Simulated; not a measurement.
# SnPtO4, r2SCAN: a self-consistent calculation at fixed positions

Program: an electronic-structure code (development build), plane waves with its own PAW datasets. The cell is a crystal's, with a point defect. It was generated, and needn't be a real material.

## Input

Lengths are in Å, energies in eV and positions fractional. Keys for the starting density, mixing and convergence are left out.

```yaml
crystal:
  lattice:
    - [4.750501, 0.023667, 0.026006]
    - [0.023936, 4.823229, 0.028156]
    - [0.018192, 0.019474, 3.325223]
  atoms:
    - { symbol: Sn, position: [0.984671, 0.013961, 0.998223] }
    - { symbol: Pt, position: [0.478969, 0.500092, 0.559195] }
    - { symbol: O, position: [0.292905, 0.300396, 0.040211] }
    - { symbol: O, position: [0.706657, 0.70402, 0.971648] }
    - { symbol: O, position: [0.791226, 0.180358, 0.453521] }
    - { symbol: O, position: [0.213125, 0.795229, 0.488061] }
kpoints:
  mp_grid: { grid: [4, 4, 5], shift: [0.0, 0.0, 0.5] }
magnetization:
  spin_polarized: false
scf:
  occupations: { method: fermi_dirac }
  lower_state_search: "off"
hamiltonian:
  pseudopotentials: { kind: paw }
  xc: r2scan
basis:
  ecutwfc: 500
```

## Result

- Free energy: -20844.7822 eV per cell, -3474.1304 eV per atom (its zero depends on the PAW datasets)
- Energy extrapolated to zero smearing: -20844.7731 eV per cell
- Valence electrons: 56
- k-points at the start of the run: 42
- Spin: not polarised

Electrons near each atom are the smooth valence density's integral over a sphere (radii in Å: Sn 1.40, Pt 1.40, O 0.95). The spheres may overlap, only waves up to 11 Å⁻¹ are summed, and the values aren't ionic charges.

| Atom | Electrons |
|---|---|
| Sn 1 | 12.54 |
| Pt 2 | 17.00 |
| O 3 | 5.66 |
| O 4 | 5.65 |
| O 5 | 5.74 |
| O 6 | 5.70 |

Long-wave Fourier components of the smooth valence density, as its integral over the cell times exp(-iG·r), in electrons:

| h k l | d, Å | Re | Im |
|---|---|---|---|
| 0 1 0 | 4.823 | -3.01 | -0.57 |
| 1 0 0 | 4.750 | -3.73 | -0.85 |
| 1 1 0 | 3.401 | 21.8 | 2.31 |
| 1 -1 0 | 3.368 | 21.7 | 4.00 |
| 0 0 1 | 3.325 | -2.22 | 2.23 |
| 0 1 1 | 2.752 | 8.68 | -4.86 |
| 1 0 1 | 2.738 | 11.9 | -1.59 |
| 0 1 -1 | 2.723 | 13.6 | 3.01 |
| 1 0 -1 | 2.710 | 12.5 | 5.78 |
| 0 2 0 | 2.411 | 3.40 | -1.87 |
| 1 1 1 | 2.397 | -14.0 | 0.60 |
| 2 0 0 | 2.375 | 1.68 | 3.62 |
| 1 -1 -1 | 2.366 | 11.6 | -4.12 |
| 1 -1 1 | 2.366 | 12.0 | 3.72 |

This state isn't known to be the ground state.
